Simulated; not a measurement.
# ScN, revPBE: a self-consistent calculation at fixed positions

Program: an electronic-structure code (development build), plane waves with its own PAW datasets. The cell is a known structure type with other elements put in, at an estimated volume. It was generated, and needn't be a real material.

## Input

Lengths are in Å, energies in eV and positions fractional. Keys for the starting density, mixing and convergence are left out.

```yaml
crystal:
  lattice:
    - [0.0, 2.292602, 2.292602]
    - [2.292602, 0.0, 2.292602]
    - [2.292602, 2.292602, 0.0]
  atoms:
    - { symbol: Sc, position: [0.0, 0.0, 0.0] }
    - { symbol: "N", position: [0.5, 0.5, 0.5] }
kpoints:
  mp_grid: { grid: [7, 7, 7], shift: [0.0, 0.0, 0.0] }
magnetization:
  spin_polarized: false
scf:
  occupations: { method: methfessel_paxton, width: 0.236 }
  lower_state_search: "off"
hamiltonian:
  pseudopotentials: { kind: paw }
  xc: revpbe
basis:
  ecutwfc: 420
```

## Result

- Free energy: -2527.7117 eV per cell, -1263.8559 eV per atom (its zero depends on the PAW datasets)
- Energy extrapolated to zero smearing: -2527.7115 eV per cell
- Valence electrons: 16
- k-points at the start of the run: 20
- Spin: not polarised

Electrons near each atom are the smooth valence density's integral over a sphere (radii in Å: Sc 1.40, N 1.02). The spheres may overlap, only waves up to 11 Å⁻¹ are summed, and the values aren't ionic charges.

| Atom | Electrons |
|---|---|
| Sc 1 | 9.81 |
| N 2 | 4.87 |

Long-wave Fourier components of the smooth valence density, as its integral over the cell times exp(-iG·r), in electrons:

| h k l | d, Å | Re | Im |
|---|---|---|---|
| 0 0 1 | 2.647 | 2.54 | 0.00 |
| 0 1 0 | 2.647 | 2.54 | 0.00 |
| 1 0 0 | 2.647 | 2.54 | 0.00 |
| 1 1 1 | 2.647 | 2.54 | 0.00 |
| 0 1 1 | 2.293 | 7.46 | 0.00 |
| 1 0 1 | 2.293 | 7.46 | 0.00 |
| 1 1 0 | 2.293 | 7.46 | 0.00 |
| 0 1 -1 | 1.621 | 4.07 | 0.00 |
| 1 0 -1 | 1.621 | 4.07 | 0.00 |
| 1 1 2 | 1.621 | 4.07 | 0.00 |
| 1 2 1 | 1.621 | 4.07 | 0.00 |
| 1 -1 0 | 1.621 | 4.07 | 0.00 |
| 2 1 1 | 1.621 | 4.07 | 0.00 |
| 0 1 2 | 1.383 | 1.19 | 0.00 |

This state isn't known to be the ground state.
